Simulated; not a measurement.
# YCl6LiRu2, r2SCAN: a self-consistent calculation at fixed positions

Program: an electronic-structure code (development build), plane waves with its own PAW datasets. The cell is a known structure type with other elements put in, at an estimated volume. It was generated, and needn't be a real material.

## Input

Lengths are in Å, energies in eV and positions fractional. Keys for the starting density, mixing and convergence are left out.

```yaml
crystal:
  lattice:
    - [0.0, 4.81404186, 4.81404186]
    - [4.81404186, 0.0, 4.81404186]
    - [4.81404186, 4.81404186, 0.0]
  atoms:
    - { symbol: "Y", position: [0.0, 0.0, 0.0] }
    - { symbol: Cl, position: [0.74954, 0.25046, 0.25046] }
    - { symbol: Cl, position: [0.25046, 0.74954, 0.25046] }
    - { symbol: Cl, position: [0.25046, 0.74954, 0.74954] }
    - { symbol: Cl, position: [0.74954, 0.25046, 0.74954] }
    - { symbol: Cl, position: [0.25046, 0.25046, 0.74954] }
    - { symbol: Cl, position: [0.74954, 0.74954, 0.25046] }
    - { symbol: Li, position: [0.5, 0.5, 0.5] }
    - { symbol: Ru, position: [0.25, 0.25, 0.25] }
    - { symbol: Ru, position: [0.75, 0.75, 0.75] }
kpoints:
  mp_grid: { grid: [3, 3, 3], shift: [0.0, 0.0, 0.0] }
magnetization:
  spin_polarized: false
scf:
  occupations: { method: gaussian, width: 0.2496 }
  lower_state_search: "off"
hamiltonian:
  pseudopotentials: { kind: paw }
  xc: r2scan
basis:
  ecutwfc: 500
```

## Result

- Free energy: -22350.3041 eV per cell, -2235.0304 eV per atom (its zero depends on the PAW datasets)
- Energy extrapolated to zero smearing: -22349.8724 eV per cell
- Valence electrons: 88
- k-points at the start of the run: 4
- Spin: not polarised

Electrons near each atom are the smooth valence density's integral over a sphere (radii in Å: Y 1.40, Cl 1.28, Li 1.40, Ru 1.40). The spheres may overlap, only waves up to 11 Å⁻¹ are summed, and the values aren't ionic charges.

| Atom | Electrons |
|---|---|
| Y 1 | 9.35 |
| Cl 2 | 6.31 |
| Cl 3 | 6.31 |
| Cl 4 | 6.31 |
| Cl 5 | 6.31 |
| Cl 6 | 6.31 |
| Cl 7 | 6.31 |
| Li 8 | 3.02 |
| Ru 9 | 14.38 |
| Ru 10 | 14.38 |

Long-wave Fourier components of the smooth valence density, as its integral over the cell times exp(-iG·r), in electrons:

| h k l | d, Å | Re | Im |
|---|---|---|---|
| 0 0 1 | 5.559 | 5.91 | 0.00 |
| 0 1 0 | 5.559 | 5.91 | 0.00 |
| 1 0 0 | 5.559 | 5.91 | 0.00 |
| 1 1 1 | 5.559 | 5.91 | 0.00 |
| 0 1 1 | 4.814 | -4.73 | 0.00 |
| 1 0 1 | 4.814 | -4.73 | 0.00 |
| 1 1 0 | 4.814 | -4.73 | 0.00 |
| 0 1 -1 | 3.404 | 20.9 | 0.00 |
| 1 0 -1 | 3.404 | 20.9 | 0.00 |
| 1 1 2 | 3.404 | 20.9 | 0.00 |
| 1 2 1 | 3.404 | 20.9 | 0.00 |
| 1 -1 0 | 3.404 | 20.9 | 0.00 |
| 2 1 1 | 3.404 | 20.9 | 0.00 |
| 0 1 2 | 2.903 | 3.28 | 0.00 |

This state isn't known to be the ground state.
